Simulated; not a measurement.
# Ir5Ce, PBE: a self-consistent calculation at fixed positions

Program: an electronic-structure code (development build), plane waves with its own PAW datasets. The cell matches entry 1524079 of the Crystallography Open Database, at 1.023 times its volume per atom.

## Input

Lengths are in Å, energies in eV and positions fractional. Keys for the starting density, mixing and convergence are left out.

```yaml
crystal:
  lattice:
    - [5.321552, 0.0, 0.0]
    - [-2.660776, 4.608603, 0.0]
    - [0.0, 0.0, 4.360408]
  atoms:
    - { symbol: Ir, position: [0.3333, 0.6667, 0.0] }
    - { symbol: Ir, position: [0.6666, 0.3333, 0.0] }
    - { symbol: Ce, position: [0.0, 0.0, 0.0] }
    - { symbol: Ir, position: [0.5, 0.0, 0.5] }
    - { symbol: Ir, position: [0.5, 0.5, 0.5] }
    - { symbol: Ir, position: [0.0, 0.5, 0.5] }
kpoints:
  mp_grid: { grid: [4, 4, 4], shift: [0.0, 0.0, 0.0] }
magnetization:
  spin_polarized: false
scf:
  occupations: { method: fermi_dirac }
  lower_state_search: "off"
hamiltonian:
  pseudopotentials: { kind: paw }
  xc: pbe
basis:
  ecutwfc: 420
```

## Result

- Free energy: -66254.3169 eV per cell, -11042.3861 eV per atom (its zero depends on the PAW datasets)
- Energy extrapolated to zero smearing: -66254.1995 eV per cell
- Valence electrons: 97
- k-points at the start of the run: 21
- Spin: not polarised

Electrons near each atom are the smooth valence density's integral over a sphere (radii in Å: Ir 1.40, Ce 1.40). The spheres may overlap, only waves up to 11 Å⁻¹ are summed, and the values aren't ionic charges.

| Atom | Electrons |
|---|---|
| Ir 1 | 16.10 |
| Ir 2 | 16.10 |
| Ce 3 | 9.30 |
| Ir 4 | 16.14 |
| Ir 5 | 16.13 |
| Ir 6 | 16.13 |

Long-wave Fourier components of the smooth valence density, as its integral over the cell times exp(-iG·r), in electrons:

| h k l | d, Å | Re | Im |
|---|---|---|---|
| 0 1 0 | 4.609 | -19.0 | 0.00 |
| 1 0 0 | 4.609 | -19.0 | 0.00 |
| 1 -1 0 | 4.609 | -19.0 | 0.00 |
| 0 0 1 | 4.360 | -5.57 | 0.00 |
| 0 1 1 | 3.167 | 4.91 | 0.00 |
| 0 1 -1 | 3.167 | 4.91 | 0.00 |
| 1 0 1 | 3.167 | 4.91 | 0.00 |
| 1 0 -1 | 3.167 | 4.91 | 0.00 |
| 1 -1 1 | 3.167 | 4.91 | 0.00 |
| 1 -1 -1 | 3.167 | 4.91 | 0.00 |
| 1 1 0 | 2.661 | 12.0 | 0.01 |
| 1 -2 0 | 2.661 | 12.0 | 0.01 |
| 2 -1 0 | 2.661 | 12.0 | 0.01 |
| 0 2 0 | 2.304 | 16.7 | 0.00 |

This state isn't known to be the ground state.
